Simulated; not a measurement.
# O3BSiH5, PBE: a self-consistent calculation at fixed positions

Program: an electronic-structure code (development build), plane waves with its own PAW datasets. The system is an isolated atom, molecule or cluster in a periodic box.

## Input

Lengths are in Å, energies in eV and positions fractional. Keys for the starting density, mixing and convergence are left out.

```yaml
crystal:
  lattice:
    - [15.314526, 0.0, 0.0]
    - [0.0, 14.01714, 0.0]
    - [0.0, 0.0, 14.098451]
  atoms:
    - { symbol: O, position: [0.423500501, 0.471724174, 0.593393002] }
    - { symbol: O, position: [0.392323382, 0.381913891, 0.566894657] }
    - { symbol: O, position: [0.349559669, 0.393680417, 0.491011625] }
    - { symbol: B, position: [0.515450828, 0.46880406, 0.574870732] }
    - { symbol: Si, position: [0.558159972, 0.532043331, 0.45516503] }
    - { symbol: H, position: [0.3951878, 0.387629436, 0.442067951] }
    - { symbol: H, position: [0.566114239, 0.434521424, 0.620288756] }
    - { symbol: H, position: [0.650440331, 0.552632556, 0.465010164] }
    - { symbol: H, position: [0.515824936, 0.618086109, 0.442264267] }
    - { symbol: H, position: [0.544800436, 0.4740219, 0.379711244] }
kpoints:
  mp_grid: { grid: [1, 1, 1], shift: [0.0, 0.0, 0.0] }
magnetization:
  spin_polarized: false
scf:
  occupations: { method: fixed }
  lower_state_search: "off"
hamiltonian:
  pseudopotentials: { kind: paw }
  xc: pbe
basis:
  ecutwfc: 420
```

## Result

- Free energy: -2564.8923 eV per cell, -256.4892 eV per atom (its zero depends on the PAW datasets)
- Valence electrons: 30
- k-points at the start of the run: 1
- Spin: not polarised

Electrons near each atom are the smooth valence density's integral over a sphere (radii in Å: O 0.95, B 1.15, Si 1.40, H 0.66). The spheres may overlap, only waves up to 11 Å⁻¹ are summed, and the values aren't ionic charges.

| Atom | Electrons |
|---|---|
| O 1 | 5.91 |
| O 2 | 6.13 |
| O 3 | 6.14 |
| B 4 | 3.62 |
| Si 5 | 4.33 |
| H 6 | 1.02 |
| H 7 | 0.87 |
| H 8 | 0.74 |
| H 9 | 0.78 |
| H 10 | 0.79 |

Long-wave Fourier components of the smooth valence density, as its integral over the cell times exp(-iG·r), in electrons:

| h k l | d, Å | Re | Im |
|---|---|---|---|
| 1 0 0 | 15.315 | -23.9 | -8.71 |
| 0 0 1 | 14.098 | -26.6 | 4.80 |
| 0 1 0 | 14.017 | -25.6 | -8.64 |
| 1 0 1 | 10.372 | 23.9 | 3.92 |
| 1 0 -1 | 10.372 | 18.0 | 12.2 |
| 1 1 0 | 10.340 | 14.0 | 12.6 |
| 1 -1 0 | 10.340 | 27.2 | 0.54 |
| 0 1 1 | 9.940 | 25.3 | 3.59 |
| 0 1 -1 | 9.940 | 19.8 | 12.1 |
| 1 1 1 | 8.338 | -16.7 | -8.50 |
| 1 1 -1 | 8.338 | -6.88 | -14.4 |
| 1 -1 1 | 8.338 | -24.4 | 3.75 |
| 1 -1 -1 | 8.338 | -23.9 | -5.14 |
| 2 0 0 | 7.657 | 9.79 | 11.5 |

This state isn't known to be the ground state.
